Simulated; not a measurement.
# K2Al2Te2S6, r2SCAN: a self-consistent calculation at fixed positions

Program: an electronic-structure code (development build), plane waves with its own PAW datasets. The cell is a known structure type with other elements put in, at an estimated volume. It was generated, and needn't be a real material.

## Input

Lengths are in Å, energies in eV and positions fractional. Keys for the starting density, mixing and convergence are left out.

```yaml
crystal:
  lattice:
    - [4.077503, 0.0, 0.0]
    - [2.038751, -7.133777, 0.0]
    - [0.0, 0.0, -10.533411]
  atoms:
    - { symbol: K, position: [0.7428, 0.5144, 0.75] }
    - { symbol: K, position: [0.2572, 0.4856, 0.25] }
    - { symbol: Al, position: [0.46573, 0.06854, 0.75] }
    - { symbol: Al, position: [0.53427, 0.93146, 0.25] }
    - { symbol: Te, position: [0.0, 0.0, 0.0] }
    - { symbol: Te, position: [0.0, 0.0, 0.5] }
    - { symbol: S, position: [0.06312, 0.87376, 0.75] }
    - { symbol: S, position: [0.93688, 0.12624, 0.25] }
    - { symbol: S, position: [0.37473, 0.25054, 0.93989] }
    - { symbol: S, position: [0.62527, 0.74946, 0.43989] }
    - { symbol: S, position: [0.62527, 0.74946, 0.06011] }
    - { symbol: S, position: [0.37473, 0.25054, 0.56011] }
kpoints:
  mp_grid: { grid: [5, 3, 2], shift: [0.5, 0.0, 0.5] }
magnetization:
  spin_polarized: false
scf:
  occupations: { method: gaussian, width: 0.0234 }
  lower_state_search: "off"
hamiltonian:
  pseudopotentials: { kind: paw }
  xc: r2scan
basis:
  ecutwfc: 500
```

## Result

- Free energy: -23596.4182 eV per cell, -1966.3682 eV per atom (its zero depends on the PAW datasets)
- Energy extrapolated to zero smearing: -23596.4171 eV per cell
- Valence electrons: 92
- k-points at the start of the run: 8
- Spin: not polarised

Electrons near each atom are the smooth valence density's integral over a sphere (radii in Å: K 1.40, Al 1.40, Te 1.40, S 1.32). The spheres may overlap, only waves up to 11 Å⁻¹ are summed, and the values aren't ionic charges.

| Atom | Electrons |
|---|---|
| K 1 | 7.81 |
| K 2 | 7.81 |
| Al 3 | 2.04 |
| Al 4 | 2.04 |
| Te 5 | 14.00 |
| Te 6 | 14.00 |
| S 7 | 5.35 |
| S 8 | 5.35 |
| S 9 | 5.27 |
| S 10 | 5.27 |
| S 11 | 5.27 |
| S 12 | 5.27 |

Long-wave Fourier components of the smooth valence density, as its integral over the cell times exp(-iG·r), in electrons:

| h k l | d, Å | Re | Im |
|---|---|---|---|
| 0 1 0 | 7.134 | 24.1 | 0.00 |
| 0 1 1 | 5.907 | 0.54 | 0.00 |
| 0 1 -1 | 5.907 | -0.54 | 0.00 |
| 0 0 2 | 5.267 | 13.1 | 0.00 |
| 0 1 2 | 4.237 | 28.6 | 0.00 |
| 0 1 -2 | 4.237 | 28.6 | 0.00 |
| 1 0 0 | 3.921 | 16.7 | 0.00 |
| 1 1 0 | 3.921 | 16.7 | 0.00 |
| 1 0 1 | 3.674 | -4.92 | 0.00 |
| 1 0 -1 | 3.674 | 4.92 | 0.00 |
| 1 1 1 | 3.674 | 4.92 | 0.00 |
| 1 1 -1 | 3.674 | -4.92 | 0.00 |
| 0 2 0 | 3.567 | 19.8 | 0.00 |
| 0 2 1 | 3.378 | -3.33 | 0.00 |

This state isn't known to be the ground state.
